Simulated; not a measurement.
# Mo6TeK2, r2SCAN with spin-orbit coupling: a self-consistent calculation at fixed positions

Program: an electronic-structure code (development build), plane waves with its own PAW datasets. The cell is a known structure type with other elements put in, at an estimated volume. It was generated, and needn't be a real material.

## Input

Lengths are in Å, energies in eV and positions fractional. Keys for the starting density, mixing and convergence are left out.

```yaml
crystal:
  lattice:
    - [0.0, 4.818346, 4.818346]
    - [4.818346, 0.0, 4.818346]
    - [4.818346, 4.818346, 0.0]
  atoms:
    - { symbol: Mo, position: [0.7518, 0.2482, 0.2482] }
    - { symbol: Mo, position: [0.2482, 0.7518, 0.2482] }
    - { symbol: Mo, position: [0.2482, 0.7518, 0.7518] }
    - { symbol: Mo, position: [0.7518, 0.2482, 0.7518] }
    - { symbol: Mo, position: [0.2482, 0.2482, 0.7518] }
    - { symbol: Mo, position: [0.7518, 0.7518, 0.2482] }
    - { symbol: Te, position: [0.0, 0.0, 0.0] }
    - { symbol: K, position: [0.25, 0.25, 0.25] }
    - { symbol: K, position: [0.75, 0.75, 0.75] }
kpoints:
  mp_grid: { grid: [3, 3, 3], shift: [0.0, 0.0, 0.0] }
magnetization:
  noncollinear: true
  spin_orbit: true
scf:
  occupations: { method: fermi_dirac }
hamiltonian:
  pseudopotentials: { kind: paw_fr }
  xc: r2scan
basis:
  ecutwfc: 500
```

## Result

- Free energy: -39815.0877 eV per cell, -4423.8986 eV per atom (its zero depends on the PAW datasets)
- Energy extrapolated to zero smearing: -39814.7957 eV per cell
- Valence electrons: 118
- k-points at the start of the run: 4
- Spin: spinor wavefunctions, with every site's spin moment under 0.01 μB

Electrons near each atom are the smooth valence density's integral over a sphere (radii in Å: Mo 1.40, Te 1.40, K 1.40). The spheres may overlap, only waves up to 11 Å⁻¹ are summed, and the values aren't ionic charges.

| Atom | Electrons |
|---|---|
| Mo 1 | 12.39 |
| Mo 2 | 12.39 |
| Mo 3 | 12.39 |
| Mo 4 | 12.39 |
| Mo 5 | 12.39 |
| Mo 6 | 12.39 |
| Te 7 | 15.37 |
| K 8 | 7.97 |
| K 9 | 7.97 |

Long-wave Fourier components of the smooth valence density, as its integral over the cell times exp(-iG·r), in electrons:

| h k l | d, Å | Re | Im |
|---|---|---|---|
| 0 0 1 | 5.564 | 14.1 | 0.00 |
| 0 1 0 | 5.564 | 14.1 | 0.00 |
| 1 0 0 | 5.564 | 14.1 | 0.00 |
| 1 1 1 | 5.564 | 14.1 | 0.00 |
| 0 1 1 | 4.818 | 20.6 | 0.00 |
| 1 0 1 | 4.818 | 20.6 | 0.00 |
| 1 1 0 | 4.818 | 20.6 | 0.00 |
| 0 1 -1 | 3.407 | 4.39 | 0.00 |
| 1 0 -1 | 3.407 | 4.39 | 0.00 |
| 1 1 2 | 3.407 | 4.39 | 0.00 |
| 1 2 1 | 3.407 | 4.39 | 0.00 |
| 1 -1 0 | 3.407 | 4.39 | 0.00 |
| 2 1 1 | 3.407 | 4.39 | 0.00 |
| 0 1 2 | 2.906 | 8.86 | 0.00 |

A later search on this cell and these settings reached a state 329 meV per atom lower, so the state above isn't the ground state.
